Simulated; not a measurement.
# TmCl2, PBE +U with spin-orbit coupling: a self-consistent calculation at fixed positions

Program: an electronic-structure code (development build), plane waves with its own PAW datasets. The cell is a known structure type with other elements put in, at an estimated volume, with no exact symmetry. It was generated, and needn't be a real material.

## Input

Lengths are in Å, energies in eV and positions fractional. Keys for the starting density, mixing and convergence are left out.

```yaml
crystal:
  lattice:
    - [0.0, 3.33400275, 3.33400275]
    - [3.33400275, 0.0, 3.33400275]
    - [3.33400275, 3.33400275, 0.0]
  atoms:
    - { symbol: Tm, position: [0.999694479, 0.989883055, 0.005224385] }
    - { symbol: Cl, position: [0.255824025, 0.247512394, 0.24204811] }
    - { symbol: Cl, position: [0.747149699, 0.753469466, 0.752267236] }
kpoints:
  mp_grid: { grid: [5, 5, 5], shift: [0.0, 0.0, 0.0] }
magnetization:
  noncollinear: true
  spin_orbit: true
scf:
  occupations: { method: gaussian, width: 0.0374 }
hamiltonian:
  pseudopotentials: { kind: paw_fr }
  xc: pbe
  hubbard:
    projectors: all-electron-ortho-atomic
    sites: [{ species: Tm, l: f, u_eff: 6.57 }]
basis:
  ecutwfc: 420
```

## Result

- Free energy: -15090.2269 eV per cell, -5030.0756 eV per atom (its zero depends on the PAW datasets)
- Energy extrapolated to zero smearing: -15090.2168 eV per cell
- Valence electrons: 37
- k-points at the start of the run: 63
- Spin: spinor wavefunctions, with every site's spin moment under 0.01 μB

Electrons near each atom are the smooth valence density's integral over a sphere (radii in Å: Tm 1.40, Cl 1.28). The spheres may overlap, only waves up to 11 Å⁻¹ are summed, and the values aren't ionic charges.

| Atom | Electrons |
|---|---|
| Tm 1 | 20.88 |
| Cl 2 | 6.28 |
| Cl 3 | 6.28 |

Eigenvalues of the Hubbard occupation matrices (spin and orbital together):

- Tm 1 4f: 0.49 0.49 1.00 1.00 1.00 1.00 1.00 1.00 1.00 1.00 1.00 1.00 1.00 1.00

Long-wave Fourier components of the smooth valence density, as its integral over the cell times exp(-iG·r), in electrons:

| h k l | d, Å | Re | Im |
|---|---|---|---|
| 0 1 0 | 3.850 | 18.0 | 1.13 |
| 1 0 0 | 3.850 | 17.6 | 0.04 |
| 0 0 1 | 3.850 | 18.2 | -0.58 |
| 1 1 1 | 3.850 | 17.7 | 0.58 |
| 1 1 0 | 3.334 | 8.62 | 1.21 |
| 0 1 1 | 3.334 | 8.66 | 0.40 |
| 1 0 1 | 3.334 | 8.65 | -0.59 |
| 1 -1 0 | 2.357 | 18.1 | -0.87 |
| 0 1 -1 | 2.357 | 18.1 | 1.22 |
| 1 0 -1 | 2.357 | 18.1 | 0.35 |
| 1 2 1 | 2.357 | 18.1 | 1.32 |
| 2 1 1 | 2.357 | 18.1 | 0.45 |
| 1 1 2 | 2.357 | 18.2 | 0.10 |
| 0 2 1 | 2.010 | 11.6 | 1.11 |

A later search on this cell and these settings reached a lower state, so the state above isn't the ground state. An open f shell has many self-consistent states, and a run often ends in a higher one.
